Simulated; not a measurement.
# B2Zn2Na4Au4Lu2, PBEsol: a self-consistent calculation at fixed positions

Program: an electronic-structure code (development build), plane waves with its own PAW datasets. The cell is a stack of two films. It was generated, and needn't be a real material.

## Input

Lengths are in Å, energies in eV and positions fractional. Keys for the starting density, mixing and convergence are left out.

```yaml
crystal:
  lattice:
    - [8.483526, -0.044154, -0.091643]
    - [0.028223, -5.308121, -0.011191]
    - [-0.080138, 0.01531, 7.431207]
  atoms:
    - { symbol: B, position: [0.743879, 0.31136, 0.293948] }
    - { symbol: B, position: [0.239106, 0.81646, 0.325436] }
    - { symbol: Zn, position: [0.245577, 0.55479, 0.062324] }
    - { symbol: Zn, position: [0.240179, 0.072342, 0.077379] }
    - { symbol: Na, position: [0.412868, 0.31353, 0.411339] }
    - { symbol: Na, position: [0.568618, 0.805805, 0.204613] }
    - { symbol: Na, position: [0.916496, 0.814125, 0.210245] }
    - { symbol: Na, position: [0.07669, 0.322843, 0.41299] }
    - { symbol: Au, position: [0.673956, 0.487124, 0.632804] }
    - { symbol: Au, position: [0.671839, 0.995683, 0.647676] }
    - { symbol: Au, position: [0.303925, 0.751223, 0.823961] }
    - { symbol: Au, position: [0.047436, 0.258302, 0.833547] }
    - { symbol: Lu, position: [0.95114, 0.754174, 0.822137] }
    - { symbol: Lu, position: [0.397471, 0.247556, 0.83126] }
kpoints:
  mp_grid: { grid: [2, 4, 3], shift: [0.0, 0.0, 0.0] }
magnetization:
  spin_polarized: false
scf:
  occupations: { method: fermi_dirac, width: 0.0153 }
  lower_state_search: "off"
hamiltonian:
  pseudopotentials: { kind: paw }
  xc: pbesol
basis:
  ecutwfc: 420
```

## Result

- Free energy: -94013.9310 eV per cell, -6715.2808 eV per atom (its zero depends on the PAW datasets)
- Energy extrapolated to zero smearing: -94013.9280 eV per cell
- Valence electrons: 192
- k-points at the start of the run: 14
- Spin: not polarised

Electrons near each atom are the smooth valence density's integral over a sphere (radii in Å: B 1.15, Zn 1.40, Na 1.40, Au 1.40, Lu 1.40). The spheres may overlap, only waves up to 11 Å⁻¹ are summed, and the values aren't ionic charges.

| Atom | Electrons |
|---|---|
| B 1 | 2.00 |
| B 2 | 2.20 |
| Zn 3 | 11.89 |
| Zn 4 | 11.56 |
| Na 5 | 8.33 |
| Na 6 | 8.24 |
| Na 7 | 8.31 |
| Na 8 | 8.26 |
| Au 9 | 17.82 |
| Au 10 | 17.81 |
| Au 11 | 18.13 |
| Au 12 | 17.89 |
| Lu 13 | 22.80 |
| Lu 14 | 23.00 |

Long-wave Fourier components of the smooth valence density, as its integral over the cell times exp(-iG·r), in electrons:

| h k l | d, Å | Re | Im |
|---|---|---|---|
| 1 0 0 | 8.482 | -0.90 | -20.8 |
| 0 0 1 | 7.430 | 24.2 | 59.2 |
| 1 0 -1 | 5.649 | 20.8 | -41.7 |
| 1 0 1 | 5.530 | 11.0 | -41.3 |
| 0 1 0 | 5.308 | -0.90 | -1.70 |
| 1 1 0 | 4.521 | -18.9 | 20.7 |
| 1 -1 0 | 4.478 | 17.7 | -11.7 |
| 0 1 -1 | 4.327 | 1.86 | 14.4 |
| 0 1 1 | 4.311 | 11.9 | 11.2 |
| 2 0 0 | 4.241 | -1.33 | 6.64 |
| 1 1 -1 | 3.888 | 10.5 | 7.35 |
| 1 -1 -1 | 3.849 | -13.2 | -4.28 |
| 1 1 1 | 3.837 | -16.4 | 5.73 |
| 1 -1 1 | 3.822 | 18.8 | -7.33 |

This state isn't known to be the ground state.
